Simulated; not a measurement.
# Ni2LaSi2, a composed functional: a self-consistent calculation at fixed positions

Program: an electronic-structure code (development build), plane waves with its own PAW datasets. The cell is a known structure type with other elements put in, at an estimated volume. It was generated, and needn't be a real material.

## Input

Lengths are in Å, energies in eV and positions fractional. Keys for the starting density, mixing and convergence are left out.

```yaml
crystal:
  lattice:
    - [0.0, 4.172655, 0.0]
    - [4.172655, 0.0, 0.0]
    - [2.086327, 2.086327, -4.89097]
  atoms:
    - { symbol: Ni, position: [0.75, 0.25, 0.5] }
    - { symbol: Ni, position: [0.25, 0.75, 0.5] }
    - { symbol: La, position: [0.0, 0.0, 0.0] }
    - { symbol: Si, position: [0.375, 0.375, 0.25] }
    - { symbol: Si, position: [0.625, 0.625, 0.75] }
kpoints:
  mp_grid: { grid: [5, 5, 4], shift: [0.0, 0.0, 0.5] }
magnetization:
  spin_polarized: false
scf:
  occupations: { method: gaussian, width: 0.1517 }
  lower_state_search: "off"
hamiltonian:
  pseudopotentials: { kind: paw }
  xc:
    exchange: { pbe: { weight: 1.0, kappa: 0.999, mu: 0.2038 } }
    correlation: lda
basis:
  ecutwfc: 420
```

## Result

- Free energy: -19333.7750 eV per cell, -3866.7550 eV per atom (its zero depends on the PAW datasets)
- Energy extrapolated to zero smearing: -19333.7554 eV per cell
- Valence electrons: 55
- k-points at the start of the run: 30
- Spin: not polarised

Electrons near each atom are the smooth valence density's integral over a sphere (radii in Å: Ni 1.38, La 1.40, Si 1.40). The spheres may overlap, only waves up to 11 Å⁻¹ are summed, and the values aren't ionic charges.

| Atom | Electrons |
|---|---|
| Ni 1 | 17.79 |
| Ni 2 | 17.79 |
| La 3 | 8.27 |
| Si 4 | 3.62 |
| Si 5 | 3.62 |

Long-wave Fourier components of the smooth valence density, as its integral over the cell times exp(-iG·r), in electrons:

| h k l | d, Å | Re | Im |
|---|---|---|---|
| 0 0 1 | 4.891 | -24.9 | 0.00 |
| 0 1 0 | 3.838 | 3.03 | 0.00 |
| 0 1 1 | 3.838 | 3.03 | 0.00 |
| 1 0 0 | 3.838 | 3.03 | 0.00 |
| 1 0 1 | 3.838 | 3.03 | 0.00 |
| 1 1 1 | 2.950 | -21.2 | 0.00 |
| 1 -1 0 | 2.950 | -21.2 | 0.00 |
| 0 1 2 | 2.569 | 3.87 | 0.00 |
| 0 1 -1 | 2.569 | 3.86 | 0.00 |
| 1 0 2 | 2.569 | 3.87 | 0.00 |
| 1 0 -1 | 2.569 | 3.86 | 0.00 |
| 1 1 0 | 2.526 | 27.7 | 0.00 |
| 1 1 2 | 2.526 | 27.7 | 0.00 |
| 1 -1 1 | 2.526 | 27.7 | 0.00 |

This state isn't known to be the ground state.
